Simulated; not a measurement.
# ScMg, a composed functional: a self-consistent calculation at fixed positions

Program: an electronic-structure code (development build), plane waves with its own PAW datasets. The cell is a known structure type with other elements put in, then strained and with its atoms displaced. It was generated, and needn't be a real material.

## Input

Lengths are in Å, energies in eV and positions fractional. Keys for the starting density, mixing and convergence are left out.

```yaml
crystal:
  lattice:
    - [3.658566, 0.005374, 0.01429]
    - [0.005374, 3.657485, 0.011465]
    - [0.01429, 0.011465, 3.67937]
  atoms:
    - { symbol: Sc, position: [0.496577, 0.527225, 0.498998] }
    - { symbol: Mg, position: [0.049737, 0.981119, 0.973984] }
kpoints:
  mp_grid: { grid: [3, 3, 3], shift: [0, 0, 0] }
magnetization:
  spin_polarized: false
scf:
  occupations: { method: fermi_dirac }
hamiltonian:
  pseudopotentials: { kind: paw }
  xc:
    exchange: hjs_pbesol
    correlation: pbesol
    exx: { coeff: 0.195, omega: 0.218 }
basis:
  ecutwfc: 420
```

## Result

The hybrid ran on the mesh above. Its free energy and density were then corrected to a 5×5×5 mesh, by adding the change that a PBEsol run showed between the two meshes.

- Free energy: -4031.9281 eV per cell, -2015.9640 eV per atom (its zero depends on the PAW datasets)
- Valence electrons: 21
- k-points at the start of the run: 14
- Spin: not polarised

Electrons near each atom are the smooth valence density's integral over a sphere (radii in Å: Sc 1.40, Mg 1.40). The spheres may overlap, only waves up to 11 Å⁻¹ are summed, and the values aren't ionic charges.

| Atom | Electrons |
|---|---|
| Sc 1 | 9.30 |
| Mg 2 | 8.98 |

Long-wave Fourier components of the smooth valence density, as its integral over the cell times exp(-iG·r), in electrons:

| h k l | d, Å | Re | Im |
|---|---|---|---|
| 0 0 1 | 3.679 | 0.41 | 1.23 |
| 1 0 0 | 3.659 | 0.15 | -2.56 |
| 0 1 0 | 3.657 | 0.58 | 2.17 |
| 1 0 1 | 2.604 | 12.0 | -0.83 |
| 0 1 1 | 2.602 | 11.7 | 0.95 |
| 1 1 0 | 2.590 | 11.8 | -2.08 |
| 0 1 -1 | 2.586 | 11.9 | -1.25 |
| 1 0 -1 | 2.584 | 11.3 | -2.94 |
| 1 -1 0 | 2.583 | 11.3 | -1.72 |
| 1 1 1 | 2.128 | 1.52 | 0.45 |
| 1 -1 1 | 2.115 | 1.36 | -2.43 |
| 1 -1 -1 | 2.113 | 0.55 | -4.11 |
| 1 1 -1 | 2.108 | 1.18 | -1.38 |
| 0 0 2 | 1.840 | 8.83 | 1.80 |

This state isn't known to be the ground state.
